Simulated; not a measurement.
# Cr2I2, PBE with spin-orbit coupling: a self-consistent calculation at fixed positions

Program: an electronic-structure code (development build), plane waves with its own PAW datasets. The cell is a known structure type with other elements put in, at an estimated volume. It was generated, and needn't be a real material.

## Input

Lengths are in Å, energies in eV and positions fractional. Keys for the starting density, mixing and convergence are left out.

```yaml
crystal:
  lattice:
    - [4.30374423, 0.0, 0.0]
    - [-2.15187261, 3.72715277, 0.0]
    - [0.0, 0.0, 7.07971003]
  atoms:
    - { symbol: Cr, position: [0.33333, 0.66667, 0.0], spin: 3, spin_axis: [0.0, 0.0, 1.0] }
    - { symbol: Cr, position: [0.66666, 0.33333, 0.5], spin: -3, spin_axis: [0.0, 0.0, 1.0] }
    - { symbol: I, position: [0.33333, 0.66667, 0.385] }
    - { symbol: I, position: [0.66666, 0.33333, 0.885] }
kpoints:
  mp_grid: { grid: [5, 5, 3], shift: [0.0, 0.0, 0.0] }
magnetization:
  noncollinear: true
  spin_orbit: true
scf:
  occupations: { method: cold, width: 0.0111 }
hamiltonian:
  pseudopotentials: { kind: paw_fr }
  xc: pbe
basis:
  ecutwfc: 420
```

## Result

- Free energy: -21785.6457 eV per cell, -5446.4114 eV per atom (its zero depends on the PAW datasets)
- Energy extrapolated to zero smearing: -21785.6457 eV per cell
- Valence electrons: 62
- k-points at the start of the run: 14
- Spin: spinor wavefunctions
- Total spin moment of the cell: about (0.0, 0.0, 0.0) μB

Electrons near each atom are the smooth valence density's integral over a sphere (radii in Å: Cr 1.40, I 1.40). The spheres may overlap, only waves up to 11 Å⁻¹ are summed, and the values aren't ionic charges. The spin moments are the program's own, under a smooth weight round each atom that overlaps its neighbours', so an atom can show some of a neighbour's spin and they needn't add up to the total.

| Atom | Electrons | Spin moment (x, y, z), μB |
|---|---|---|
| Cr 1 | 13.23 | 0.00, 0.00, 3.64 |
| Cr 2 | 13.23 | 0.00, 0.00, -3.64 |
| I 3 | 15.28 | 0.00, 0.00, -0.07 |
| I 4 | 15.28 | 0.00, 0.00, 0.07 |

Long-wave Fourier components of the smooth valence density, as its integral over the cell times exp(-iG·r), in electrons:

| h k l | d, Å | Re | Im |
|---|---|---|---|
| 1 0 0 | 3.727 | -22.5 | 0.00 |
| 0 1 0 | 3.727 | -22.5 | 0.00 |
| 1 -1 0 | 3.727 | -22.5 | 0.00 |
| 0 0 2 | 3.540 | 23.6 | 22.7 |
| 1 0 1 | 3.298 | -12.5 | -3.16 |
| 1 0 -1 | 3.298 | 12.5 | -3.16 |
| 0 1 1 | 3.298 | 12.5 | 3.16 |
| 0 1 -1 | 3.298 | -12.5 | 3.16 |
| 1 -1 1 | 3.298 | 12.5 | 3.16 |
| 1 -1 -1 | 3.298 | -12.5 | 3.16 |
| 0 1 2 | 2.567 | -9.58 | -8.65 |
| 0 1 -2 | 2.567 | -9.58 | 8.65 |
| 1 0 2 | 2.567 | -9.58 | -8.65 |
| 1 0 -2 | 2.567 | -9.58 | 8.65 |

This state isn't known to be the ground state.
